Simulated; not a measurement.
# NiF4, r2SCAN with spin-orbit coupling: a self-consistent calculation at fixed positions

Program: an electronic-structure code (development build), plane waves with its own PAW datasets. The cell is a known structure type with other elements put in, at an estimated volume. It was generated, and needn't be a real material.

## Input

Lengths are in Å, energies in eV and positions fractional. Keys for the starting density, mixing and convergence are left out.

```yaml
crystal:
  lattice:
    - [0.0, 3.68232, 0.0]
    - [3.68232, 0.0, 0.0]
    - [1.84116, 1.84116, -3.605037]
  atoms:
    - { symbol: Ni, position: [0.0, 0.0, 0.0], spin: 2, spin_axis: [0.41402, 0.41402, -0.81066] }
    - { symbol: F, position: [0.237, 0.237, 0.526] }
    - { symbol: F, position: [0.763, 0.763, 0.474] }
    - { symbol: F, position: [0.5, 0.0, 0.0] }
    - { symbol: F, position: [0.0, 0.5, 0.0] }
kpoints:
  mp_grid: { grid: [6, 6, 5], shift: [0.0, 0.0, 0.0] }
magnetization:
  noncollinear: true
  spin_orbit: true
scf:
  occupations: { method: fermi_dirac }
hamiltonian:
  pseudopotentials: { kind: paw_fr }
  xc: r2scan
basis:
  ecutwfc: 500
```

## Result

- Free energy: -9078.2734 eV per cell, -1815.6547 eV per atom (its zero depends on the PAW datasets)
- Energy extrapolated to zero smearing: -9078.2315 eV per cell
- Valence electrons: 46
- k-points at the start of the run: 55
- Spin: spinor wavefunctions
- Total spin moment of the cell: about (0.6, 0.6, -1.2) μB

Electrons near each atom are the smooth valence density's integral over a sphere (radii in Å: Ni 1.38, F 0.96). The spheres may overlap, only waves up to 11 Å⁻¹ are summed, and the values aren't ionic charges. The spin moments are the program's own, under a smooth weight round each atom that overlaps its neighbours', so an atom can show some of a neighbour's spin and they needn't add up to the total.

| Atom | Electrons | Spin moment (x, y, z), μB |
|---|---|---|
| Ni 1 | 19.52 | 0.43, 0.43, -0.85 |
| F 2 | 6.66 | 0.11, 0.11, -0.22 |
| F 3 | 6.66 | 0.11, 0.11, -0.22 |
| F 4 | 6.75 | 0.07, 0.07, -0.13 |
| F 5 | 6.75 | 0.07, 0.07, -0.13 |

Long-wave Fourier components of the smooth valence density, as its integral over the cell times exp(-iG·r), in electrons:

| h k l | d, Å | Re | Im |
|---|---|---|---|
| 0 0 1 | 3.605 | 14.4 | 0.00 |
| 0 1 0 | 3.279 | 14.6 | 0.00 |
| 0 1 1 | 3.279 | 14.6 | 0.00 |
| 1 0 0 | 3.279 | 14.6 | 0.00 |
| 1 0 1 | 3.279 | 14.6 | 0.00 |
| 1 1 1 | 2.604 | 12.2 | 0.00 |
| 1 -1 0 | 2.604 | 12.2 | 0.00 |
| 1 1 0 | 2.111 | -5.83 | 0.00 |
| 1 1 2 | 2.111 | -5.83 | 0.00 |
| 1 -1 1 | 2.111 | -5.83 | 0.00 |
| 1 -1 -1 | 2.111 | -5.83 | 0.00 |
| 0 1 2 | 2.013 | 8.39 | 0.00 |
| 0 1 -1 | 2.013 | 8.39 | 0.00 |
| 1 0 2 | 2.013 | 8.39 | 0.00 |

This state isn't known to be the ground state.
